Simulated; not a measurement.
# PbTiO3, a composed functional: a self-consistent calculation at fixed positions

Program: an electronic-structure code (development build), plane waves with its own PAW datasets. The cell matches entry 2107526 of the Crystallography Open Database, at 1.016 times its volume per atom.

## Input

Lengths are in Å, energies in eV and positions fractional. Keys for the starting density, mixing and convergence are left out.

```yaml
crystal:
  lattice:
    - [3.96504428, 0.0, 0.0]
    - [0.0, 3.96504428, 0.0]
    - [0.0, 0.0, 4.06217202]
  atoms:
    - { symbol: Pb, position: [0.0, 0.0, 0.0] }
    - { symbol: Ti, position: [0.5, 0.5, 0.525], spin: 1.0 }
    - { symbol: O, position: [0.5, 0.5, 0.072] }
    - { symbol: O, position: [0.5, 0.0, 0.572] }
    - { symbol: O, position: [0.0, 0.5, 0.572] }
kpoints:
  mp_grid: { grid: [3, 3, 3], shift: [0, 0, 0] }
magnetization:
  spin_polarized: true
scf:
  occupations: { method: fermi_dirac, width: 0.0506 }
hamiltonian:
  pseudopotentials: { kind: paw }
  xc:
    exchange: pbe
    correlation: pbe
    exx: { coeff: 0.226, omega: 0.298 }
basis:
  ecutwfc: 420
```

## Result

The hybrid ran on the mesh above. Its free energy and density were then corrected to a 5×5×5 mesh, by adding the change that a PBE run showed between the two meshes.

- Free energy: -16114.4734 eV per cell, -3222.8947 eV per atom (its zero depends on the PAW datasets)
- Valence electrons: 44
- k-points at the start of the run: 6
- Spin: collinear, with every site's spin moment under 0.01 μB

Electrons near each atom are the smooth valence density's integral over a sphere (radii in Å: Pb 1.40, Ti 1.40, O 0.95). The spheres may overlap, only waves up to 11 Å⁻¹ are summed, and the values aren't ionic charges.

| Atom | Electrons |
|---|---|
| Pb 1 | 11.75 |
| Ti 2 | 11.73 |
| O 3 | 5.71 |
| O 4 | 5.72 |
| O 5 | 5.72 |

Long-wave Fourier components of the smooth valence density, as its integral over the cell times exp(-iG·r), in electrons:

| h k l | d, Å | Re | Im |
|---|---|---|---|
| 0 0 1 | 4.062 | -3.71 | 3.57 |
| 0 1 0 | 3.965 | -4.32 | 0.00 |
| 1 0 0 | 3.965 | -4.32 | 0.00 |
| 0 1 1 | 2.837 | 9.80 | 0.85 |
| 0 1 -1 | 2.837 | 9.80 | -0.85 |
| 1 0 1 | 2.837 | 9.80 | 0.85 |
| 1 0 -1 | 2.837 | 9.80 | -0.85 |
| 1 1 0 | 2.804 | 9.30 | 0.00 |
| 1 -1 0 | 2.804 | 9.30 | 0.00 |
| 1 1 1 | 2.308 | 9.70 | -3.94 |
| 1 1 -1 | 2.308 | 9.70 | 3.94 |
| 1 -1 1 | 2.308 | 9.70 | -3.94 |
| 1 -1 -1 | 2.308 | 9.70 | 3.94 |
| 0 0 2 | 2.031 | 14.7 | -8.86 |

This state isn't known to be the ground state.
